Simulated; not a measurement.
# Cu3Zr3Sn3, r2SCAN: a self-consistent calculation at fixed positions

Program: an electronic-structure code (development build), plane waves with its own PAW datasets. The cell is a known structure type with other elements put in, then strained and with its atoms displaced. It was generated, and needn't be a real material.

## Input

Lengths are in Å, energies in eV and positions fractional. Keys for the starting density, mixing and convergence are left out.

```yaml
crystal:
  lattice:
    - [7.614633, -0.02971, -0.01791]
    - [-3.833046, 6.073337, -0.01519]
    - [-0.008957, -0.013944, 3.616468]
  atoms:
    - { symbol: Cu, position: [0.008697, 0.006169, 0.514844] }
    - { symbol: Zr, position: [0.611835, 0.000993, 0.498202] }
    - { symbol: Zr, position: [0.405518, 0.403653, 0.501023] }
    - { symbol: Zr, position: [0.002063, 0.602049, 0.508156] }
    - { symbol: Sn, position: [0.273113, 0.994177, 0.979363] }
    - { symbol: Sn, position: [0.729233, 0.744207, 0.001104] }
    - { symbol: Sn, position: [0.008107, 0.274958, 0.994566] }
    - { symbol: Cu, position: [0.332787, 0.652816, 0.994801] }
    - { symbol: Cu, position: [0.649994, 0.329448, 0.999115] }
kpoints:
  mp_grid: { grid: [3, 3, 5], shift: [0.5, 0.0, 0.5] }
magnetization:
  spin_polarized: false
scf:
  occupations: { method: cold, width: 0.0283 }
  lower_state_search: "off"
hamiltonian:
  pseudopotentials: { kind: paw }
  xc: r2scan
basis:
  ecutwfc: 500
```

## Result

- Free energy: -50596.9155 eV per cell, -5621.8795 eV per atom (its zero depends on the PAW datasets)
- Energy extrapolated to zero smearing: -50596.9160 eV per cell
- Valence electrons: 135
- k-points at the start of the run: 23
- Spin: not polarised

Electrons near each atom are the smooth valence density's integral over a sphere (radii in Å: Cu 1.40, Zr 1.40, Sn 1.40). The spheres may overlap, only waves up to 11 Å⁻¹ are summed, and the values aren't ionic charges.

| Atom | Electrons |
|---|---|
| Cu 1 | 18.86 |
| Zr 2 | 9.91 |
| Zr 3 | 9.95 |
| Zr 4 | 9.90 |
| Sn 5 | 12.47 |
| Sn 6 | 12.48 |
| Sn 7 | 12.50 |
| Cu 8 | 18.83 |
| Cu 9 | 18.74 |

Long-wave Fourier components of the smooth valence density, as its integral over the cell times exp(-iG·r), in electrons:

| h k l | d, Å | Re | Im |
|---|---|---|---|
| 1 -1 0 | 6.471 | 5.40 | 1.44 |
| 1 0 0 | 6.423 | 1.27 | -1.90 |
| 0 1 0 | 6.058 | 2.57 | -0.92 |
| 2 -1 0 | 3.807 | 24.6 | 7.12 |
| 0 0 1 | 3.616 | 22.6 | 3.90 |
| 1 -2 0 | 3.580 | 27.2 | -7.02 |
| 1 1 0 | 3.556 | 26.3 | -2.56 |
| 2 -2 0 | 3.235 | -2.69 | 2.10 |
| 2 0 0 | 3.212 | 4.39 | -4.21 |
| 1 0 -1 | 3.163 | -22.8 | -2.46 |
| 1 -1 1 | 3.157 | -17.2 | 1.62 |
| 1 -1 -1 | 3.157 | -18.6 | 0.25 |
| 1 0 1 | 3.140 | -19.4 | 0.71 |
| 0 1 -1 | 3.116 | -19.7 | -1.82 |

This state isn't known to be the ground state.
